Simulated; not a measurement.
# Th2Te2O2, r2SCAN0: a self-consistent calculation at fixed positions

Program: an electronic-structure code (development build), plane waves with its own PAW datasets. The cell is strained, with displaced atoms. It was generated, and needn't be a real material.

## Input

Lengths are in Å, energies in eV and positions fractional. Keys for the starting density, mixing and convergence are left out.

```yaml
crystal:
  lattice:
    - [3.924609, -0.140073, 0.081305]
    - [-0.140073, 4.257695, -0.08933]
    - [0.148675, -0.163349, 8.088273]
  atoms:
    - { symbol: Th, position: [0.267292, 0.242975, 0.171632] }
    - { symbol: Th, position: [0.746015, 0.739426, 0.81007] }
    - { symbol: Te, position: [0.218791, 0.245274, 0.642326] }
    - { symbol: Te, position: [0.764693, 0.787343, 0.378271] }
    - { symbol: O, position: [0.76303, 0.249146, 0.999788] }
    - { symbol: O, position: [0.259767, 0.789683, 0.002503] }
kpoints:
  mp_grid: { grid: [3, 3, 1], shift: [0, 0, 0] }
magnetization:
  spin_polarized: false
scf:
  occupations: { method: fermi_dirac }
hamiltonian:
  pseudopotentials: { kind: paw }
  xc: r2scan0
basis:
  ecutwfc: 500
```

## Result

The hybrid ran on the mesh above. Its free energy and density were then corrected to a 5×4×3 mesh, by adding the change that an r2SCAN run showed between the two meshes.

- Free energy: -41619.7726 eV per cell, -6936.6288 eV per atom (its zero depends on the PAW datasets)
- Valence electrons: 68
- k-points at the start of the run: 5
- Spin: not polarised

Electrons near each atom are the smooth valence density's integral over a sphere (radii in Å: Th 1.40, Te 1.40, O 0.95). The spheres may overlap, only waves up to 11 Å⁻¹ are summed, and the values aren't ionic charges.

| Atom | Electrons |
|---|---|
| Th 1 | 8.40 |
| Th 2 | 8.36 |
| Te 3 | 14.34 |
| Te 4 | 14.27 |
| O 5 | 5.73 |
| O 6 | 5.73 |

Long-wave Fourier components of the smooth valence density, as its integral over the cell times exp(-iG·r), in electrons:

| h k l | d, Å | Re | Im |
|---|---|---|---|
| 0 0 1 | 8.079 | 0.13 | 1.66 |
| 0 1 0 | 4.248 | 4.36 | -0.50 |
| 0 0 2 | 4.039 | 0.59 | -0.75 |
| 1 0 0 | 3.916 | 2.66 | 0.20 |
| 0 1 -1 | 3.822 | -7.33 | 0.54 |
| 0 1 1 | 3.700 | 5.85 | -3.71 |
| 1 0 1 | 3.576 | 4.32 | -0.34 |
| 1 0 -1 | 3.474 | -8.83 | -2.94 |
| 0 1 -2 | 2.986 | 25.1 | 0.03 |
| 1 -1 0 | 2.981 | 16.9 | 1.70 |
| 0 1 2 | 2.872 | -21.5 | 3.12 |
| 1 0 2 | 2.865 | -23.0 | 1.05 |
| 1 -1 1 | 2.849 | -18.6 | -1.57 |
| 1 1 0 | 2.787 | -14.8 | -0.90 |

This state isn't known to be the ground state.
